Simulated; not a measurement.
# OC2H4, PBE: a self-consistent calculation at fixed positions

Program: an electronic-structure code (development build), plane waves with its own PAW datasets. The system is an isolated atom, molecule or cluster in a periodic box.

## Input

Lengths are in Å, energies in eV and positions fractional. Keys for the starting density, mixing and convergence are left out.

```yaml
crystal:
  lattice:
    - [12.122614, 0.0, 0.0]
    - [0.0, 11.455393, 0.0]
    - [0.0, 0.0, 12.22247]
  atoms:
    - { symbol: O, position: [0.576396184, 0.433179489, 0.39336626] }
    - { symbol: C, position: [0.554699907, 0.495113816, 0.469833001] }
    - { symbol: C, position: [0.46220111, 0.475890748, 0.549054333] }
    - { symbol: H, position: [0.603393516, 0.580293106, 0.480354448] }
    - { symbol: H, position: [0.396606484, 0.431284419, 0.500498659] }
    - { symbol: H, position: [0.426143965, 0.556591393, 0.577624867] }
    - { symbol: H, position: [0.485339931, 0.419706894, 0.60663374] }
kpoints:
  mp_grid: { grid: [1, 1, 1], shift: [0.0, 0.0, 0.0] }
magnetization:
  spin_polarized: false
scf:
  occupations: { method: fermi_dirac, width: 0.0187 }
  lower_state_search: "off"
hamiltonian:
  pseudopotentials: { kind: paw }
  xc: pbe
basis:
  ecutwfc: 420
```

## Result

- Free energy: -1132.2184 eV per cell, -161.7455 eV per atom (its zero depends on the PAW datasets)
- Energy extrapolated to zero smearing: -1132.2184 eV per cell
- Valence electrons: 18
- k-points at the start of the run: 1
- Spin: not polarised

Electrons near each atom are the smooth valence density's integral over a sphere (radii in Å: O 0.95, C 1.06, H 0.66). The spheres may overlap, only waves up to 11 Å⁻¹ are summed, and the values aren't ionic charges.

| Atom | Electrons |
|---|---|
| O 1 | 5.94 |
| C 2 | 5.12 |
| C 3 | 4.77 |
| H 4 | 0.83 |
| H 5 | 0.84 |
| H 6 | 0.88 |
| H 7 | 0.99 |

Long-wave Fourier components of the smooth valence density, as its integral over the cell times exp(-iG·r), in electrons:

| h k l | d, Å | Re | Im |
|---|---|---|---|
| 0 0 1 | 12.223 | -15.6 | -2.45 |
| 1 0 0 | 12.123 | -16.0 | 2.67 |
| 0 1 0 | 11.455 | -16.5 | -3.27 |
| 1 0 1 | 8.607 | 16.4 | -0.10 |
| 1 0 -1 | 8.607 | 11.3 | -4.06 |
| 0 1 1 | 8.358 | 13.1 | 4.71 |
| 0 1 -1 | 8.358 | 15.5 | 0.43 |
| 1 1 0 | 8.326 | 15.3 | 0.55 |
| 1 -1 0 | 8.326 | 14.0 | -5.31 |
| 1 1 1 | 6.881 | -14.4 | -2.87 |
| 1 1 -1 | 6.881 | -11.8 | 1.95 |
| 1 -1 1 | 6.881 | -15.7 | 3.11 |
| 1 -1 -1 | 6.881 | -9.01 | 5.22 |
| 0 0 2 | 6.111 | 9.66 | 3.42 |

This state isn't known to be the ground state.
